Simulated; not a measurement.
# Tl3Lu, a composed functional: a self-consistent calculation at fixed positions

Program: an electronic-structure code (development build), plane waves with its own PAW datasets. The cell is strained, with displaced atoms. It was generated, and needn't be a real material.

## Input

Lengths are in Å, energies in eV and positions fractional. Keys for the starting density, mixing and convergence are left out.

```yaml
crystal:
  lattice:
    - [4.747945, -0.000475, 0.025369]
    - [-0.000475, 4.754905, -0.023461]
    - [0.025369, -0.023461, 4.780192]
  atoms:
    - { symbol: Tl, position: [0.033495, 0.584087, 0.529383] }
    - { symbol: Tl, position: [0.504213, 0.94684, 0.522274] }
    - { symbol: Tl, position: [0.540014, 0.409001, 0.927219] }
    - { symbol: Lu, position: [0.060498, 0.052403, 0.965441] }
kpoints:
  mp_grid: { grid: [2, 2, 2], shift: [0, 0, 0] }
magnetization:
  spin_polarized: false
scf:
  occupations: { method: cold, width: 0.0308 }
hamiltonian:
  pseudopotentials: { kind: paw }
  xc: { preset: r2scan0, exx: 0.32 }
basis:
  ecutwfc: 500
```

## Result

The hybrid ran on the mesh above. Its free energy and density were then corrected to a 4×4×4 mesh, by adding the change that an r2SCAN run showed between the two meshes.

- Free energy: -49103.1268 eV per cell, -12275.7817 eV per atom (its zero depends on the PAW datasets)
- Valence electrons: 64
- k-points at the start of the run: 8
- Spin: not polarised

Electrons near each atom are the smooth valence density's integral over a sphere (radii in Å: Tl 1.40, Lu 1.40). The spheres may overlap, only waves up to 11 Å⁻¹ are summed, and the values aren't ionic charges.

| Atom | Electrons |
|---|---|
| Tl 1 | 11.41 |
| Tl 2 | 11.41 |
| Tl 3 | 11.43 |
| Lu 4 | 22.75 |

Long-wave Fourier components of the smooth valence density, as its integral over the cell times exp(-iG·r), in electrons:

| h k l | d, Å | Re | Im |
|---|---|---|---|
| 0 0 1 | 4.780 | 9.75 | 12.1 |
| 0 1 0 | 4.755 | 12.2 | -3.94 |
| 1 0 0 | 4.748 | 9.63 | -7.11 |
| 0 1 -1 | 3.388 | 8.11 | -16.6 |
| 1 0 1 | 3.386 | 10.8 | -2.79 |
| 1 -1 0 | 3.360 | 8.71 | -6.29 |
| 1 1 0 | 3.359 | 7.92 | -6.50 |
| 0 1 1 | 3.354 | 12.2 | -15.2 |
| 1 0 -1 | 3.351 | 8.95 | -4.15 |
| 1 -1 1 | 2.768 | 33.7 | -1.74 |
| 1 1 1 | 2.749 | 28.6 | -7.22 |
| 1 1 -1 | 2.748 | 26.8 | -14.4 |
| 1 -1 -1 | 2.730 | 28.8 | -8.57 |
| 0 0 2 | 2.390 | 26.2 | 7.03 |

This state isn't known to be the ground state.
